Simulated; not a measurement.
# MgO, a composed functional: a self-consistent calculation at fixed positions

Program: an electronic-structure code (development build), plane waves with its own PAW datasets. The cell is a known structure type with other elements put in, then strained and with its atoms displaced. It was generated, and needn't be a real material.

## Input

Lengths are in Å, energies in eV and positions fractional. Keys for the starting density, mixing and convergence are left out.

```yaml
crystal:
  lattice:
    - [0.038841, 2.335906, 2.31253]
    - [2.316819, -0.007292, 2.358663]
    - [2.267221, 2.332442, 0.042306]
  atoms:
    - { symbol: Mg, position: [0.997814, 0.997644, 0.020731] }
    - { symbol: O, position: [0.487701, 0.521964, 0.476913] }
kpoints:
  mp_grid: { grid: [7, 7, 7], shift: [0.5, 0.5, 0.0] }
magnetization:
  spin_polarized: false
scf:
  occupations: { method: fermi_dirac, width: 0.1212 }
  lower_state_search: "off"
hamiltonian:
  pseudopotentials: { kind: paw }
  xc: { exchange: pbe, correlation: lda }
basis:
  ecutwfc: 420
```

## Result

- Free energy: -2514.2556 eV per cell, -1257.1278 eV per atom (its zero depends on the PAW datasets)
- Energy extrapolated to zero smearing: -2514.2556 eV per cell
- Valence electrons: 16
- k-points at the start of the run: 172
- Spin: not polarised

Electrons near each atom are the smooth valence density's integral over a sphere (radii in Å: Mg 1.40, O 0.95). The spheres may overlap, only waves up to 11 Å⁻¹ are summed, and the values aren't ionic charges.

| Atom | Electrons |
|---|---|
| Mg 1 | 8.97 |
| O 2 | 5.67 |

Long-wave Fourier components of the smooth valence density, as its integral over the cell times exp(-iG·r), in electrons:

| h k l | d, Å | Re | Im |
|---|---|---|---|
| 0 1 0 | 2.705 | 2.53 | 0.70 |
| 1 1 1 | 2.693 | 2.48 | -1.06 |
| 1 0 0 | 2.632 | 2.53 | -0.23 |
| 0 0 1 | 2.627 | 2.51 | -1.49 |
| 1 0 1 | 2.338 | 9.89 | 0.08 |
| 1 1 0 | 2.313 | 9.93 | -0.04 |
| 0 1 1 | 2.271 | 9.76 | -0.69 |
| 1 2 1 | 1.653 | 7.16 | -0.55 |
| 0 1 -1 | 1.645 | 7.01 | 0.13 |
| 2 1 1 | 1.643 | 7.09 | -0.10 |
| 1 -1 0 | 1.633 | 7.03 | 0.44 |
| 1 1 2 | 1.625 | 6.85 | -0.67 |
| 1 0 -1 | 1.590 | 6.79 | 0.56 |
| 1 -1 1 | 1.412 | 2.86 | -1.09 |

This state isn't known to be the ground state.
